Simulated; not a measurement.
# BrSn3, r2SCAN: a self-consistent calculation at fixed positions

Program: an electronic-structure code (development build), plane waves with its own PAW datasets. The cell is a known structure type with other elements put in, then strained and with its atoms displaced. It was generated, and needn't be a real material.

## Input

Lengths are in Å, energies in eV and positions fractional. Keys for the starting density, mixing and convergence are left out.

```yaml
crystal:
  lattice:
    - [4.815067, -0.000693, -0.096563]
    - [-0.000693, 4.717101, 0.056218]
    - [-0.096563, 0.056218, 4.587373]
  atoms:
    - { symbol: Br, position: [0.011778, 0.013302, 0.024261] }
    - { symbol: Sn, position: [0.014704, 0.502889, 0.512994] }
    - { symbol: Sn, position: [0.500727, 0.99776, 0.507794] }
    - { symbol: Sn, position: [0.49098, 0.493431, 0.989732] }
kpoints:
  mp_grid: { grid: [4, 4, 4], shift: [0.5, 0.5, 0.5] }
magnetization:
  spin_polarized: false
scf:
  occupations: { method: fermi_dirac }
  lower_state_search: "off"
hamiltonian:
  pseudopotentials: { kind: paw }
  xc: r2scan
basis:
  ecutwfc: 500
```

## Result

- Free energy: -20907.6106 eV per cell, -5226.9026 eV per atom (its zero depends on the PAW datasets)
- Energy extrapolated to zero smearing: -20907.5512 eV per cell
- Valence electrons: 49
- k-points at the start of the run: 32
- Spin: not polarised

Electrons near each atom are the smooth valence density's integral over a sphere (radii in Å: Br 1.40, Sn 1.40). The spheres may overlap, only waves up to 11 Å⁻¹ are summed, and the values aren't ionic charges.

| Atom | Electrons |
|---|---|
| Br 1 | 6.09 |
| Sn 2 | 12.09 |
| Sn 3 | 12.10 |
| Sn 4 | 12.12 |

Long-wave Fourier components of the smooth valence density, as its integral over the cell times exp(-iG·r), in electrons:

| h k l | d, Å | Re | Im |
|---|---|---|---|
| 1 0 0 | 4.812 | -6.13 | -1.94 |
| 0 1 0 | 4.716 | -6.04 | -0.51 |
| 0 0 1 | 4.583 | -5.97 | 1.36 |
| 1 0 -1 | 3.389 | -5.42 | 0.83 |
| 1 1 0 | 3.369 | -5.39 | 1.23 |
| 1 -1 0 | 3.367 | -5.35 | 1.00 |
| 0 1 1 | 3.327 | -5.43 | -2.31 |
| 1 0 1 | 3.253 | -5.16 | -0.77 |
| 0 1 -1 | 3.248 | -5.27 | 0.44 |
| 1 -1 -1 | 2.775 | 25.1 | 0.32 |
| 1 1 -1 | 2.730 | 24.7 | 0.47 |
| 1 1 1 | 2.700 | 24.1 | -1.20 |
| 1 -1 1 | 2.656 | 23.8 | -1.35 |
| 2 0 0 | 2.406 | 21.1 | -0.76 |

This state isn't known to be the ground state.
